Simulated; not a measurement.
# Cd2Ti2O6, r2SCAN +U: a self-consistent calculation at fixed positions

Program: an electronic-structure code (development build), plane waves with its own PAW datasets. The cell matches entry 1010027 of the Crystallography Open Database, at 1.049 times its volume per atom.

## Input

Lengths are in Å, energies in eV and positions fractional. Keys for the starting density, mixing and convergence are left out.

```yaml
crystal:
  lattice:
    - [2.404247, -1.772567, -4.417218]
    - [0.0, 2.987035, -4.417218]
    - [3.509084, 1.772567, 4.417218]
  atoms:
    - { symbol: Cd, position: [0.342, 0.342, 0.026] }
    - { symbol: Cd, position: [0.658, 0.658, 0.974] }
    - { symbol: Ti, position: [0.156, 0.156, 0.468] }
    - { symbol: Ti, position: [0.844, 0.844, 0.532] }
    - { symbol: O, position: [0.54, 0.97, 0.77] }
    - { symbol: O, position: [0.26, 0.54, 0.77] }
    - { symbol: O, position: [0.97, 0.26, 0.77] }
    - { symbol: O, position: [0.46, 0.03, 0.23] }
    - { symbol: O, position: [0.74, 0.46, 0.23] }
    - { symbol: O, position: [0.03, 0.74, 0.23] }
kpoints:
  mp_grid: { grid: [4, 4, 4], shift: [0.0, 0.0, 0.5] }
magnetization:
  spin_polarized: false
scf:
  occupations: { method: fermi_dirac }
  lower_state_search: "off"
hamiltonian:
  pseudopotentials: { kind: paw }
  xc: r2scan
  hubbard:
    projectors: all-electron-ortho-atomic
    sites: [{ species: Cd, l: d, u_eff: 7.95 }]
basis:
  ecutwfc: 500
```

## Result

- Free energy: -24956.8122 eV per cell, -2495.6812 eV per atom (its zero depends on the PAW datasets)
- Energy extrapolated to zero smearing: -24956.8110 eV per cell
- Valence electrons: 100
- k-points at the start of the run: 12
- Spin: not polarised

Electrons near each atom are the smooth valence density's integral over a sphere (radii in Å: Cd 1.40, Ti 1.40, O 0.95). The spheres may overlap, only waves up to 11 Å⁻¹ are summed, and the values aren't ionic charges.

| Atom | Electrons |
|---|---|
| Cd 1 | 19.50 |
| Cd 2 | 19.50 |
| Ti 3 | 10.65 |
| Ti 4 | 10.65 |
| O 5 | 5.70 |
| O 6 | 5.70 |
| O 7 | 5.70 |
| O 8 | 5.70 |
| O 9 | 5.70 |
| O 10 | 5.70 |

Eigenvalues of the Hubbard occupation matrices (for one spin):

- Cd 1 4d: 0.99 0.99 1.00 1.00 1.00
- Cd 2 4d: 0.99 0.99 1.00 1.00 1.00

Long-wave Fourier components of the smooth valence density, as its integral over the cell times exp(-iG·r), in electrons:

| h k l | d, Å | Re | Im |
|---|---|---|---|
| 0 0 1 | 5.049 | 19.1 | 0.00 |
| 1 1 -1 | 4.417 | -8.40 | 0.00 |
| 0 1 0 | 4.417 | -8.40 | 0.00 |
| 1 0 0 | 4.417 | -8.40 | 0.00 |
| 0 1 -1 | 3.943 | -24.7 | 0.00 |
| 1 1 0 | 3.943 | -24.7 | 0.00 |
| 1 0 -1 | 3.943 | -24.7 | 0.00 |
| 1 0 1 | 2.928 | -22.8 | 0.00 |
| 1 1 -2 | 2.928 | -22.8 | 0.00 |
| 0 1 1 | 2.928 | -22.8 | 0.00 |
| 1 2 -1 | 2.666 | 26.6 | 0.00 |
| 1 -1 0 | 2.666 | 26.6 | 0.00 |
| 2 1 -1 | 2.666 | 26.6 | 0.00 |
| 1 0 -2 | 2.533 | -4.24 | 0.00 |

This state isn't known to be the ground state.
